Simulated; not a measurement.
# S2SbTl, a composed functional: a self-consistent calculation at fixed positions

Program: an electronic-structure code (development build), plane waves with its own PAW datasets. The cell is a known structure type with other elements put in, then strained and with its atoms displaced. It was generated, and needn't be a real material.

## Input

Lengths are in Å, energies in eV and positions fractional. Keys for the starting density, mixing and convergence are left out.

```yaml
crystal:
  lattice:
    - [2.187884, 3.637128, -0.004636]
    - [-2.078421, 3.573929, -0.041069]
    - [0.027468, -2.450004, 7.530877]
  atoms:
    - { symbol: S, position: [0.249104, 0.233706, 0.71413] }
    - { symbol: S, position: [0.731001, 0.802643, 0.25555] }
    - { symbol: Sb, position: [0.509375, 0.54968, 0.509562] }
    - { symbol: Tl, position: [0.993061, 0.039749, 0.989416] }
kpoints:
  mp_grid: { grid: [5, 5, 3], shift: [0.5, 0.5, 0.5] }
magnetization:
  spin_polarized: false
scf:
  occupations: { method: fermi_dirac }
  lower_state_search: "off"
hamiltonian:
  pseudopotentials: { kind: paw }
  xc:
    exchange: { pbe: { weight: 1.0, kappa: 0.644, mu: 0.189 } }
    correlation: pbesol
basis:
  ecutwfc: 420
```

## Result

- Free energy: -19663.9466 eV per cell, -4915.9866 eV per atom (its zero depends on the PAW datasets)
- Energy extrapolated to zero smearing: -19663.9451 eV per cell
- Valence electrons: 40
- k-points at the start of the run: 38
- Spin: not polarised

Electrons near each atom are the smooth valence density's integral over a sphere (radii in Å: S 1.32, Sb 1.40, Tl 1.40). The spheres may overlap, only waves up to 11 Å⁻¹ are summed, and the values aren't ionic charges.

| Atom | Electrons |
|---|---|
| S 1 | 5.15 |
| S 2 | 5.07 |
| Sb 3 | 12.71 |
| Tl 4 | 11.15 |

Long-wave Fourier components of the smooth valence density, as its integral over the cell times exp(-iG·r), in electrons:

| h k l | d, Å | Re | Im |
|---|---|---|---|
| 0 0 1 | 7.514 | -3.28 | 1.38 |
| 0 0 2 | 3.757 | 11.7 | -1.39 |
| 1 0 0 | 3.675 | -2.19 | 0.92 |
| 1 1 -1 | 3.566 | -1.82 | 0.86 |
| 0 1 0 | 3.565 | -0.14 | 0.85 |
| 1 0 -1 | 3.523 | 11.4 | 0.03 |
| 0 1 -1 | 3.470 | 10.6 | -3.56 |
| 1 1 0 | 3.420 | 10.4 | -4.77 |
| 1 0 1 | 3.117 | 21.6 | 0.61 |
| 1 1 -2 | 3.054 | 20.5 | -5.83 |
| 0 1 1 | 3.018 | 20.0 | -4.50 |
| 1 0 -2 | 2.857 | -0.40 | -1.30 |
| 0 1 -2 | 2.854 | -1.98 | -0.92 |
| 1 1 1 | 2.798 | 0.13 | 2.64 |

This state isn't known to be the ground state.
